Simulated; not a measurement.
# Cd8Li, r2SCAN: a self-consistent calculation at fixed positions

Program: an electronic-structure code (development build), plane waves with its own PAW datasets. The cell is a crystal's, with a point defect. It was generated, and needn't be a real material.

## Input

Lengths are in Å, energies in eV and positions fractional. Keys for the starting density, mixing and convergence are left out.

```yaml
crystal:
  lattice:
    - [5.179703, 2.985459, -0.013234]
    - [-1.706517, 2.95073, -0.000567]
    - [-0.02051, -0.013961, 11.125088]
  atoms:
    - { symbol: Cd, position: [0.990871, 0.043874, 0.981931] }
    - { symbol: Cd, position: [0.499422, 0.464078, 0.005418] }
    - { symbol: Cd, position: [0.008026, 0.95881, 0.500897] }
    - { symbol: Cd, position: [0.534748, 0.489829, 0.475446] }
    - { symbol: Cd, position: [0.15437, 0.463873, 0.755355] }
    - { symbol: Cd, position: [0.696216, 0.056425, 0.756894] }
    - { symbol: Cd, position: [0.313833, 0.008564, 0.266451] }
    - { symbol: Cd, position: [0.851176, 0.500237, 0.255731] }
    - { symbol: Li, position: [0.648577, 0.002642, 0.35027] }
kpoints:
  mp_grid: { grid: [3, 5, 2], shift: [0.0, 0.5, 0.5] }
magnetization:
  spin_polarized: false
scf:
  occupations: { method: gaussian, width: 0.0508 }
  lower_state_search: "off"
hamiltonian:
  pseudopotentials: { kind: paw }
  xc: r2scan
basis:
  ecutwfc: 500
```

## Result

- Free energy: -66347.6409 eV per cell, -7371.9601 eV per atom (its zero depends on the PAW datasets)
- Energy extrapolated to zero smearing: -66347.6373 eV per cell
- Valence electrons: 163
- k-points at the start of the run: 15
- Spin: not polarised

Electrons near each atom are the smooth valence density's integral over a sphere (radii in Å: Cd 1.40, Li 1.40). The spheres may overlap, only waves up to 11 Å⁻¹ are summed, and the values aren't ionic charges.

| Atom | Electrons |
|---|---|
| Cd 1 | 18.59 |
| Cd 2 | 18.57 |
| Cd 3 | 18.63 |
| Cd 4 | 18.74 |
| Cd 5 | 18.60 |
| Cd 6 | 18.59 |
| Cd 7 | 18.71 |
| Cd 8 | 18.73 |
| Li 9 | 3.80 |

Long-wave Fourier components of the smooth valence density, as its integral over the cell times exp(-iG·r), in electrons:

| h k l | d, Å | Re | Im |
|---|---|---|---|
| 0 0 1 | 11.125 | -2.79 | -3.55 |
| 1 0 0 | 5.978 | 6.58 | 6.04 |
| 0 0 2 | 5.562 | -1.57 | 17.9 |
| 1 0 -1 | 5.276 | 2.43 | -8.69 |
| 1 0 1 | 5.256 | -1.33 | 5.22 |
| 1 0 -2 | 4.081 | -4.60 | 4.44 |
| 1 0 2 | 4.063 | -7.21 | 0.49 |
| 0 0 3 | 3.708 | 5.47 | -4.32 |
| 0 1 0 | 3.409 | 0.90 | -13.5 |
| 0 1 -1 | 3.259 | -9.53 | -12.2 |
| 0 1 1 | 3.259 | 5.51 | -7.75 |
| 1 0 -3 | 3.158 | -8.80 | -15.6 |
| 1 0 3 | 3.145 | -0.35 | 9.41 |
| 2 0 0 | 2.989 | 23.1 | -5.55 |

This state isn't known to be the ground state.
